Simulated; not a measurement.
# F6In2, a composed functional: a self-consistent calculation at fixed positions

Program: an electronic-structure code (development build), plane waves with its own PAW datasets. The cell is a crystal's, with a point defect. It was generated, and needn't be a real material.

## Input

Lengths are in Å, energies in eV and positions fractional. Keys for the starting density, mixing and convergence are left out.

```yaml
crystal:
  lattice:
    - [5.419782, 0.011139, 0.154536]
    - [-2.700244, 4.909209, -0.169278]
    - [-2.569786, 1.538578, 4.927365]
  atoms:
    - { symbol: F, position: [0.020238, 0.008256, 0.99542] }
    - { symbol: In, position: [0.504677, 0.503392, 0.4904] }
    - { symbol: In, position: [0.869459, 0.760247, 0.760541] }
    - { symbol: F, position: [0.239274, 0.365114, 0.742675] }
    - { symbol: F, position: [0.639391, 0.133421, 0.750812] }
    - { symbol: F, position: [0.141039, 0.246685, 0.245374] }
    - { symbol: F, position: [0.757616, 0.643138, 0.266873] }
    - { symbol: F, position: [0.336843, 0.842852, 0.252178] }
kpoints:
  mp_grid: { grid: [4, 4, 4], shift: [0.0, 0.0, 0.0] }
magnetization:
  spin_polarized: false
scf:
  occupations: { method: fermi_dirac, width: 0.0109 }
  lower_state_search: "off"
hamiltonian:
  pseudopotentials: { kind: paw }
  xc:
    exchange: { pbe: { weight: 1.0, kappa: 0.627, mu: 0.2278 } }
    correlation: { pbe: { weight: 1.0, beta: 0.0651 } }
basis:
  ecutwfc: 420
```

## Result

- Free energy: -16041.1370 eV per cell, -2005.1421 eV per atom (its zero depends on the PAW datasets)
- Energy extrapolated to zero smearing: -16041.1364 eV per cell
- Valence electrons: 68
- k-points at the start of the run: 36
- Spin: not polarised

Electrons near each atom are the smooth valence density's integral over a sphere (radii in Å: F 0.96, In 1.40). The spheres may overlap, only waves up to 11 Å⁻¹ are summed, and the values aren't ionic charges.

| Atom | Electrons |
|---|---|
| F 1 | 6.53 |
| In 2 | 11.90 |
| In 3 | 11.43 |
| F 4 | 6.58 |
| F 5 | 6.57 |
| F 6 | 6.58 |
| F 7 | 6.66 |
| F 8 | 6.56 |

Long-wave Fourier components of the smooth valence density, as its integral over the cell times exp(-iG·r), in electrons:

| h k l | d, Å | Re | Im |
|---|---|---|---|
| 0 0 1 | 5.027 | -3.99 | 3.10 |
| 0 1 0 | 4.723 | -3.25 | 4.01 |
| 1 0 0 | 4.573 | 0.30 | 1.23 |
| 1 -1 -1 | 4.430 | -4.20 | -2.11 |
| 1 -1 0 | 4.133 | 23.9 | -2.19 |
| 0 1 1 | 4.047 | 19.8 | 0.94 |
| 1 0 -1 | 3.966 | 24.5 | -3.29 |
| 0 1 -1 | 3.046 | 9.52 | -1.88 |
| 1 0 1 | 2.999 | 5.39 | 0.56 |
| 1 -1 -2 | 2.857 | 3.66 | -1.41 |
| 1 1 0 | 2.809 | -2.28 | 0.93 |
| 1 -2 -1 | 2.795 | -4.01 | 0.88 |
| 2 -1 -1 | 2.707 | -1.76 | -5.00 |
| 1 -1 1 | 2.624 | -1.68 | 0.60 |

This state isn't known to be the ground state.
